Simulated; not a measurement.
# Ru4S8, a composed functional: a self-consistent calculation at fixed positions

Program: an electronic-structure code (development build), plane waves with its own PAW datasets. The cell is a known structure type with other elements put in, at an estimated volume. It was generated, and needn't be a real material.

## Input

Lengths are in Å, energies in eV and positions fractional. Keys for the starting density, mixing and convergence are left out.

```yaml
crystal:
  lattice:
    - [5.630697, 0.0, 0.0]
    - [0.0, 5.630697, 0.0]
    - [0.0, 0.0, 5.630697]
  atoms:
    - { symbol: Ru, position: [0.0, 0.0, 0.0] }
    - { symbol: Ru, position: [0.5, 0.0, 0.5] }
    - { symbol: Ru, position: [0.5, 0.5, 0.0] }
    - { symbol: Ru, position: [0.0, 0.5, 0.5] }
    - { symbol: S, position: [0.381, 0.381, 0.381] }
    - { symbol: S, position: [0.119, 0.619, 0.881] }
    - { symbol: S, position: [0.881, 0.119, 0.619] }
    - { symbol: S, position: [0.619, 0.881, 0.119] }
    - { symbol: S, position: [0.619, 0.619, 0.619] }
    - { symbol: S, position: [0.881, 0.381, 0.119] }
    - { symbol: S, position: [0.119, 0.881, 0.381] }
    - { symbol: S, position: [0.381, 0.119, 0.881] }
kpoints:
  mp_grid: { grid: [3, 3, 3], shift: [0.0, 0.0, 0.0] }
magnetization:
  spin_polarized: false
scf:
  occupations: { method: gaussian, width: 0.0335 }
  lower_state_search: "off"
hamiltonian:
  pseudopotentials: { kind: paw }
  xc: { exchange: { b88: 0.43, rpw86: 0.57 }, correlation: pbesol }
basis:
  ecutwfc: 420
```

## Result

- Free energy: -30993.9588 eV per cell, -2582.8299 eV per atom (its zero depends on the PAW datasets)
- Energy extrapolated to zero smearing: -30993.9588 eV per cell
- Valence electrons: 112
- k-points at the start of the run: 4
- Spin: not polarised

Electrons near each atom are the smooth valence density's integral over a sphere (radii in Å: Ru 1.40, S 1.32). The spheres may overlap, only waves up to 11 Å⁻¹ are summed, and the values aren't ionic charges.

| Atom | Electrons |
|---|---|
| Ru 1 | 15.60 |
| Ru 2 | 15.60 |
| Ru 3 | 15.60 |
| Ru 4 | 15.60 |
| S 5 | 5.60 |
| S 6 | 5.60 |
| S 7 | 5.60 |
| S 8 | 5.60 |
| S 9 | 5.60 |
| S 10 | 5.60 |
| S 11 | 5.60 |
| S 12 | 5.60 |

Long-wave Fourier components of the smooth valence density, as its integral over the cell times exp(-iG·r), in electrons:

| h k l | d, Å | Re | Im |
|---|---|---|---|
| 1 1 1 | 3.251 | 32.3 | 0.00 |
| 1 1 -1 | 3.251 | 32.3 | 0.00 |
| 1 -1 1 | 3.251 | 32.3 | 0.00 |
| 1 -1 -1 | 3.251 | 32.3 | 0.00 |
| 0 0 2 | 2.815 | 37.9 | 0.00 |
| 0 2 0 | 2.815 | 37.9 | 0.00 |
| 2 0 0 | 2.815 | 37.9 | 0.00 |
| 0 2 1 | 2.518 | 9.71 | 0.00 |
| 0 2 -1 | 2.518 | -9.71 | 0.00 |
| 1 0 2 | 2.518 | 9.71 | 0.00 |
| 1 0 -2 | 2.518 | -9.71 | 0.00 |
| 2 1 0 | 2.518 | 9.71 | 0.00 |
| 2 -1 0 | 2.518 | -9.71 | 0.00 |
| 1 1 2 | 2.299 | -5.67 | 0.00 |

This state isn't known to be the ground state.
